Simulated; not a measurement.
# O12Cu6Lu2Ba4H, PBE: a self-consistent calculation at fixed positions

Program: an electronic-structure code (development build), plane waves with its own PAW datasets. The cell is a crystal's, with a point defect. It was generated, and needn't be a real material.

## Input

Lengths are in Å, energies in eV and positions fractional. Keys for the starting density, mixing and convergence are left out.

```yaml
crystal:
  lattice:
    - [7.897104, 0.005293, -0.008972]
    - [0.002647, 3.951031, 0.005453]
    - [-0.013834, 0.016816, 12.175362]
  atoms:
    - { symbol: O, position: [0.993257, 0.003057, 0.147694] }
    - { symbol: O, position: [0.500293, 0.008351, 0.158744] }
    - { symbol: O, position: [0.0011, 0.014815, 0.850004] }
    - { symbol: O, position: [0.498039, 0.994906, 0.847829] }
    - { symbol: Cu, position: [0.997408, 0.000763, 0.365856] }
    - { symbol: Cu, position: [0.49739, 0.007402, 0.362187] }
    - { symbol: Cu, position: [0.00134, 0.00752, 0.631418] }
    - { symbol: Cu, position: [0.504298, 0.998759, 0.633074] }
    - { symbol: Lu, position: [0.250581, 0.491528, 0.499811] }
    - { symbol: Lu, position: [0.740706, 0.499252, 0.497651] }
    - { symbol: Ba, position: [0.253089, 0.495759, 0.195821] }
    - { symbol: Ba, position: [0.745291, 0.503444, 0.19243] }
    - { symbol: Ba, position: [0.254742, 0.499587, 0.804675] }
    - { symbol: Ba, position: [0.747747, 0.488573, 0.803306] }
    - { symbol: Cu, position: [0.998341, 0.006194, 0.995828] }
    - { symbol: Cu, position: [0.500002, 0.987999, 0.003034] }
    - { symbol: O, position: [0.005402, 0.502915, 0.382584] }
    - { symbol: O, position: [0.497092, 0.502908, 0.382266] }
    - { symbol: O, position: [0.24513, 0.019167, 0.377505] }
    - { symbol: O, position: [0.751546, 0.007884, 0.382568] }
    - { symbol: O, position: [0.987697, 0.498495, 0.619436] }
    - { symbol: O, position: [0.502984, 0.509063, 0.617922] }
    - { symbol: O, position: [0.249264, 0.996732, 0.620025] }
    - { symbol: O, position: [0.744495, 0.997851, 0.621765] }
    - { symbol: H, position: [0.042529, 0.458221, 0.020919] }
kpoints:
  mp_grid: { grid: [3, 5, 2], shift: [0.0, 0.0, 0.5] }
magnetization:
  spin_polarized: false
scf:
  occupations: { method: fermi_dirac }
  lower_state_search: "off"
hamiltonian:
  pseudopotentials: { kind: paw }
  xc: pbe
basis:
  ecutwfc: 420
```

## Result

- Free energy: -99852.8320 eV per cell, -3994.1133 eV per atom (its zero depends on the PAW datasets)
- Energy extrapolated to zero smearing: -99852.7575 eV per cell
- Valence electrons: 277
- k-points at the start of the run: 15
- Spin: not polarised

Electrons near each atom are the smooth valence density's integral over a sphere (radii in Å: O 0.95, Cu 1.40, Lu 1.40, Ba 1.40, H 0.66). The spheres may overlap, only waves up to 11 Å⁻¹ are summed, and the values aren't ionic charges.

| Atom | Electrons |
|---|---|
| O 1 | 5.58 |
| O 2 | 5.58 |
| O 3 | 5.63 |
| O 4 | 5.58 |
| Cu 5 | 18.98 |
| Cu 6 | 18.88 |
| Cu 7 | 18.90 |
| Cu 8 | 19.02 |
| Lu 9 | 22.83 |
| Lu 10 | 22.85 |
| Ba 11 | 7.38 |
| Ba 12 | 7.38 |
| Ba 13 | 7.38 |
| Ba 14 | 7.38 |
| Cu 15 | 19.18 |
| Cu 16 | 18.80 |
| O 17 | 5.64 |
| O 18 | 5.66 |
| O 19 | 5.65 |
| O 20 | 5.65 |
| O 21 | 5.64 |
| O 22 | 5.66 |
| O 23 | 5.65 |
| O 24 | 5.66 |
| H 25 | 0.58 |

Long-wave Fourier components of the smooth valence density, as its integral over the cell times exp(-iG·r), in electrons:

| h k l | d, Å | Re | Im |
|---|---|---|---|
| 0 0 1 | 12.175 | -68.3 | -0.86 |
| 1 0 0 | 7.897 | -1.25 | 0.62 |
| 1 0 -1 | 6.632 | 2.50 | -1.19 |
| 1 0 1 | 6.619 | 1.43 | 0.49 |
| 0 0 2 | 6.088 | 45.2 | 0.36 |
| 1 0 -2 | 4.827 | 0.67 | -1.33 |
| 1 0 2 | 4.816 | 2.95 | 1.71 |
| 0 0 3 | 4.058 | 33.6 | 0.80 |
| 0 1 0 | 3.951 | 56.2 | -3.59 |
| 2 0 0 | 3.949 | 57.9 | -1.98 |
| 0 1 1 | 3.761 | 32.1 | 2.03 |
| 2 0 -1 | 3.759 | 32.6 | 2.79 |
| 0 1 -1 | 3.755 | 33.4 | 2.17 |
| 2 0 1 | 3.753 | 35.0 | 2.20 |

This state isn't known to be the ground state.
